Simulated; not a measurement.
# Ag2InSm, PBE: a self-consistent calculation at fixed positions

Program: an electronic-structure code (development build), plane waves with its own PAW datasets. The cell is a known structure type with other elements put in, then strained and with its atoms displaced. It was generated, and needn't be a real material.

## Input

Lengths are in Å, energies in eV and positions fractional. Keys for the starting density, mixing and convergence are left out.

```yaml
crystal:
  lattice:
    - [0.08109, 3.282459, 3.523035]
    - [3.540174, -0.123865, 3.727989]
    - [3.351344, 3.298584, 0.064965]
  atoms:
    - { symbol: Ag, position: [0.269945, 0.227776, 0.261049] }
    - { symbol: Ag, position: [0.776557, 0.718147, 0.760312] }
    - { symbol: In, position: [0.937277, 0.016027, 0.067765] }
    - { symbol: Sm, position: [0.524325, 0.467218, 0.520346] }
kpoints:
  mp_grid: { grid: [5, 4, 5], shift: [0.5, 0.5, 0.5] }
magnetization:
  spin_polarized: false
scf:
  occupations: { method: fermi_dirac }
  lower_state_search: "off"
hamiltonian:
  pseudopotentials: { kind: paw }
  xc: pbe
basis:
  ecutwfc: 420
```

## Result

- Free energy: -29019.5749 eV per cell, -7254.8937 eV per atom (its zero depends on the PAW datasets)
- Energy extrapolated to zero smearing: -29019.1773 eV per cell
- Valence electrons: 67
- k-points at the start of the run: 50
- Spin: not polarised

Electrons near each atom are the smooth valence density's integral over a sphere (radii in Å: Ag 1.40, In 1.40, Sm 1.40). The spheres may overlap, only waves up to 11 Å⁻¹ are summed, and the values aren't ionic charges.

| Atom | Electrons |
|---|---|
| Ag 1 | 18.24 |
| Ag 2 | 18.20 |
| In 3 | 11.61 |
| Sm 4 | 13.83 |

Long-wave Fourier components of the smooth valence density, as its integral over the cell times exp(-iG·r), in electrons:

| h k l | d, Å | Re | Im |
|---|---|---|---|
| 0 1 0 | 4.174 | -2.39 | -3.43 |
| 1 1 1 | 3.978 | -1.28 | -0.44 |
| 0 0 1 | 3.885 | -2.33 | -2.42 |
| 1 0 0 | 3.867 | -1.49 | 5.07 |
| 1 1 0 | 3.583 | -9.82 | 2.40 |
| 0 1 1 | 3.397 | -10.4 | -6.27 |
| 1 0 1 | 3.349 | -9.13 | 2.84 |
| 1 2 1 | 2.564 | 35.4 | 2.25 |
| 0 1 -1 | 2.495 | 33.5 | 9.35 |
| 1 -1 0 | 2.421 | 31.5 | -6.02 |
| 2 1 1 | 2.401 | 32.7 | -3.88 |
| 1 0 -1 | 2.376 | 31.1 | 2.51 |
| 1 1 2 | 2.350 | 31.5 | -6.62 |
| 1 2 0 | 2.216 | 0.23 | -0.37 |

This state isn't known to be the ground state.
